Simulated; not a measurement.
# Ir2O4, PBE +U: a self-consistent calculation at fixed positions

Program: an electronic-structure code (development build), plane waves with its own PAW datasets. The cell is a known structure type with other elements put in, at an estimated volume. It was generated, and needn't be a real material.

## Input

Lengths are in Å, energies in eV and positions fractional. Keys for the starting density, mixing and convergence are left out.

```yaml
crystal:
  lattice:
    - [4.56633427, 0.0, 0.0]
    - [0.0, 4.56633427, 0.0]
    - [0.0, 0.0, 3.00168749]
  atoms:
    - { symbol: Ir, position: [0.0, 0.0, 0.0], spin: 5.0 }
    - { symbol: Ir, position: [0.5, 0.5, 0.5], spin: 5.0 }
    - { symbol: O, position: [0.304, 0.304, 0.0] }
    - { symbol: O, position: [0.696, 0.696, 0.0] }
    - { symbol: O, position: [0.804, 0.196, 0.5] }
    - { symbol: O, position: [0.196, 0.804, 0.5] }
kpoints:
  mp_grid: { grid: [4, 4, 6], shift: [0.5, 0.5, 0.5] }
magnetization:
  spin_polarized: true
scf:
  occupations: { method: fermi_dirac, width: 0.0252 }
hamiltonian:
  pseudopotentials: { kind: paw }
  xc: pbe
  hubbard:
    projectors: all-electron-ortho-atomic
    sites: [{ species: Ir, l: d, u_eff: 1.14 }]
basis:
  ecutwfc: 420
```

## Result

- Free energy: -26133.1492 eV per cell, -4355.5249 eV per atom (its zero depends on the PAW datasets)
- Energy extrapolated to zero smearing: -26133.1444 eV per cell
- Valence electrons: 58
- k-points at the start of the run: 9
- Spin: collinear, with every site's spin moment under 0.01 μB

Electrons near each atom are the smooth valence density's integral over a sphere (radii in Å: Ir 1.40, O 0.95). The spheres may overlap, only waves up to 11 Å⁻¹ are summed, and the values aren't ionic charges.

| Atom | Electrons |
|---|---|
| Ir 1 | 16.77 |
| Ir 2 | 16.77 |
| O 3 | 5.81 |
| O 4 | 5.81 |
| O 5 | 5.81 |
| O 6 | 5.81 |

Long-wave Fourier components of the smooth valence density, as its integral over the cell times exp(-iG·r), in electrons:

| h k l | d, Å | Re | Im |
|---|---|---|---|
| 1 1 0 | 3.229 | 22.9 | 0.00 |
| 1 -1 0 | 3.229 | 22.9 | 0.00 |
| 0 1 1 | 2.508 | 11.0 | 0.00 |
| 0 1 -1 | 2.508 | 11.0 | 0.00 |
| 1 0 1 | 2.508 | 11.0 | 0.00 |
| 1 0 -1 | 2.508 | 11.0 | 0.00 |
| 0 2 0 | 2.283 | 3.37 | 0.00 |
| 2 0 0 | 2.283 | 3.37 | 0.00 |
| 1 1 1 | 2.199 | -11.9 | 0.00 |
| 1 1 -1 | 2.199 | -11.9 | 0.00 |
| 1 -1 1 | 2.199 | 11.9 | 0.00 |
| 1 -1 -1 | 2.199 | 11.9 | 0.00 |
| 1 2 0 | 2.042 | 7.35 | 0.00 |
| 1 -2 0 | 2.042 | -7.35 | 0.00 |

This state isn't known to be the ground state.
